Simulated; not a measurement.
# Ca2Si2Ni4Co2Sn4, PBE: a self-consistent calculation at fixed positions

Program: an electronic-structure code (development build), plane waves with its own PAW datasets. The cell is a stack of two films. It was generated, and needn't be a real material.

## Input

Lengths are in Å, energies in eV and positions fractional. Keys for the starting density, mixing and convergence are left out.

```yaml
crystal:
  lattice:
    - [4.245574, 0.00882, -0.006936]
    - [2.115148, -3.68379, -0.004792]
    - [-0.028907, 0.006371, 17.690779]
  atoms:
    - { symbol: Ca, position: [0.345746, 0.626818, 0.058518] }
    - { symbol: Ca, position: [0.659174, 0.958874, 0.319801] }
    - { symbol: Si, position: [0.00462, 0.296025, 0.450628] }
    - { symbol: Si, position: [0.016238, 0.303775, 0.187705] }
    - { symbol: Ni, position: [0.332985, 0.624755, 0.428814] }
    - { symbol: Ni, position: [0.669851, 0.93837, 0.165938] }
    - { symbol: Ni, position: [0.339549, 0.607349, 0.202526] }
    - { symbol: Ni, position: [0.659496, 0.979543, 0.473839] }
    - { symbol: Co, position: [0.385072, 0.12281, 0.639351] }
    - { symbol: Co, position: [0.693777, 0.449126, 0.861856] }
    - { symbol: Sn, position: [0.725549, 0.457619, 0.694248] }
    - { symbol: Sn, position: [0.043314, 0.780162, 0.917072] }
    - { symbol: Sn, position: [0.060735, 0.774883, 0.587203] }
    - { symbol: Sn, position: [0.366612, 0.118341, 0.806911] }
kpoints:
  mp_grid: { grid: [5, 5, 1], shift: [0.0, 0.5, 0.0] }
magnetization:
  spin_polarized: false
scf:
  occupations: { method: fermi_dirac }
  lower_state_search: "off"
hamiltonian:
  pseudopotentials: { kind: paw }
  xc: pbe
basis:
  ecutwfc: 420
```

## Result

- Free energy: -62615.5726 eV per cell, -4472.5409 eV per atom (its zero depends on the PAW datasets)
- Energy extrapolated to zero smearing: -62615.4191 eV per cell
- Valence electrons: 190
- k-points at the start of the run: 13
- Spin: not polarised

Electrons near each atom are the smooth valence density's integral over a sphere (radii in Å: Ca 1.40, Si 1.40, Ni 1.38, Co 1.39, Sn 1.40). The spheres may overlap, only waves up to 11 Å⁻¹ are summed, and the values aren't ionic charges.

| Atom | Electrons |
|---|---|
| Ca 1 | 8.55 |
| Ca 2 | 8.49 |
| Si 3 | 3.32 |
| Si 4 | 3.41 |
| Ni 5 | 17.65 |
| Ni 6 | 17.76 |
| Ni 7 | 17.78 |
| Ni 8 | 17.79 |
| Co 9 | 16.74 |
| Co 10 | 16.72 |
| Sn 11 | 12.32 |
| Sn 12 | 12.37 |
| Sn 13 | 12.39 |
| Sn 14 | 12.30 |

Long-wave Fourier components of the smooth valence density, as its integral over the cell times exp(-iG·r), in electrons:

| h k l | d, Å | Re | Im |
|---|---|---|---|
| 0 0 1 | 17.691 | -16.3 | 5.33 |
| 0 0 2 | 8.845 | -7.20 | -5.39 |
| 0 0 3 | 5.897 | -39.8 | 7.55 |
| 0 0 4 | 4.423 | -29.1 | 44.1 |
| 0 1 0 | 3.688 | 4.92 | 26.3 |
| 1 0 0 | 3.686 | -39.4 | 0.06 |
| 1 1 0 | 3.673 | 5.98 | 28.9 |
| 0 1 -1 | 3.611 | -46.3 | 5.69 |
| 1 0 -1 | 3.611 | 11.4 | -6.73 |
| 0 1 1 | 3.610 | 12.1 | -3.95 |
| 1 0 1 | 3.607 | 4.61 | 15.0 |
| 1 1 -1 | 3.599 | -14.6 | -3.05 |
| 1 1 1 | 3.594 | 39.1 | -22.5 |
| 0 0 5 | 3.538 | 15.3 | -34.7 |

This state isn't known to be the ground state.
